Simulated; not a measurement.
# Si4N6Na2, a composed functional: a self-consistent calculation at fixed positions

Program: an electronic-structure code (development build), plane waves with its own PAW datasets. The cell is strained, with displaced atoms. It was generated, and needn't be a real material.

## Input

Lengths are in Å, energies in eV and positions fractional. Keys for the starting density, mixing and convergence are left out.

```yaml
crystal:
  lattice:
    - [4.836283, 2.826692, 0.026874]
    - [4.754177, -2.685401, -0.038004]
    - [0.005734, -0.057521, -4.934872]
  atoms:
    - { symbol: Si, position: [0.016247, 0.324049, 0.999789] }
    - { symbol: Si, position: [0.985235, 0.671711, 0.509878] }
    - { symbol: Si, position: [0.68294, 0.990619, 0.000697] }
    - { symbol: Si, position: [0.328081, 0.021951, 0.510581] }
    - { symbol: "N", position: [0.071379, 0.367779, 0.623267] }
    - { symbol: "N", position: [0.92263, 0.634776, 0.128088] }
    - { symbol: "N", position: [0.631276, 0.904808, 0.611897] }
    - { symbol: "N", position: [0.369843, 0.073582, 0.126086] }
    - { symbol: "N", position: [0.199771, 0.798984, 0.525131] }
    - { symbol: "N", position: [0.81426, 0.184819, 0.029274] }
    - { symbol: Na, position: [0.354417, 0.657523, 0.029847] }
    - { symbol: Na, position: [0.665535, 0.345243, 0.510523] }
kpoints:
  mp_grid: { grid: [4, 4, 4], shift: [0.0, 0.0, 0.5] }
magnetization:
  spin_polarized: false
scf:
  occupations: { method: fermi_dirac }
  lower_state_search: "off"
hamiltonian:
  pseudopotentials: { kind: paw }
  xc: { exchange: { pbe: 0.4, slater: 0.6 }, correlation: lyp }
basis:
  ecutwfc: 420
```

## Result

- Free energy: -7642.1614 eV per cell, -636.8468 eV per atom (its zero depends on the PAW datasets)
- Energy extrapolated to zero smearing: -7642.1614 eV per cell
- Valence electrons: 64
- k-points at the start of the run: 32
- Spin: not polarised

Electrons near each atom are the smooth valence density's integral over a sphere (radii in Å: Si 1.40, N 1.02, Na 1.40). The spheres may overlap, only waves up to 11 Å⁻¹ are summed, and the values aren't ionic charges.

| Atom | Electrons |
|---|---|
| Si 1 | 5.56 |
| Si 2 | 5.81 |
| Si 3 | 5.59 |
| Si 4 | 5.79 |
| N 5 | 5.33 |
| N 6 | 5.24 |
| N 7 | 5.28 |
| N 8 | 5.17 |
| N 9 | 5.17 |
| N 10 | 5.29 |
| Na 11 | 8.45 |
| Na 12 | 8.44 |

Long-wave Fourier components of the smooth valence density, as the integral over the cell of the density times exp(-iG·r), in electrons:

| h k l | d, Å | Re | Im |
|---|---|---|---|
| 0 0 1 | 4.934 | -0.49 | -1.18 |
| 1 0 0 | 4.839 | -1.09 | 0.60 |
| 1 1 0 | 4.794 | 2.92 | -1.53 |
| 0 1 0 | 4.717 | -1.38 | 0.66 |
| 1 0 -1 | 3.488 | 1.28 | -4.49 |
| 0 1 1 | 3.447 | 2.30 | 3.43 |
| 1 1 1 | 3.443 | 0.89 | -0.42 |
| 1 1 -1 | 3.433 | 0.03 | 1.14 |
| 1 0 1 | 3.422 | -1.73 | -3.21 |
| 0 1 -1 | 3.373 | -1.00 | 3.48 |
| 2 1 0 | 2.801 | -10.2 | 0.99 |
| 1 -1 0 | 2.755 | -14.2 | 0.86 |
| 1 2 0 | 2.729 | -10.1 | -0.05 |
| 0 0 2 | 2.467 | 19.7 | -17.0 |

This state isn't known to be the ground state.
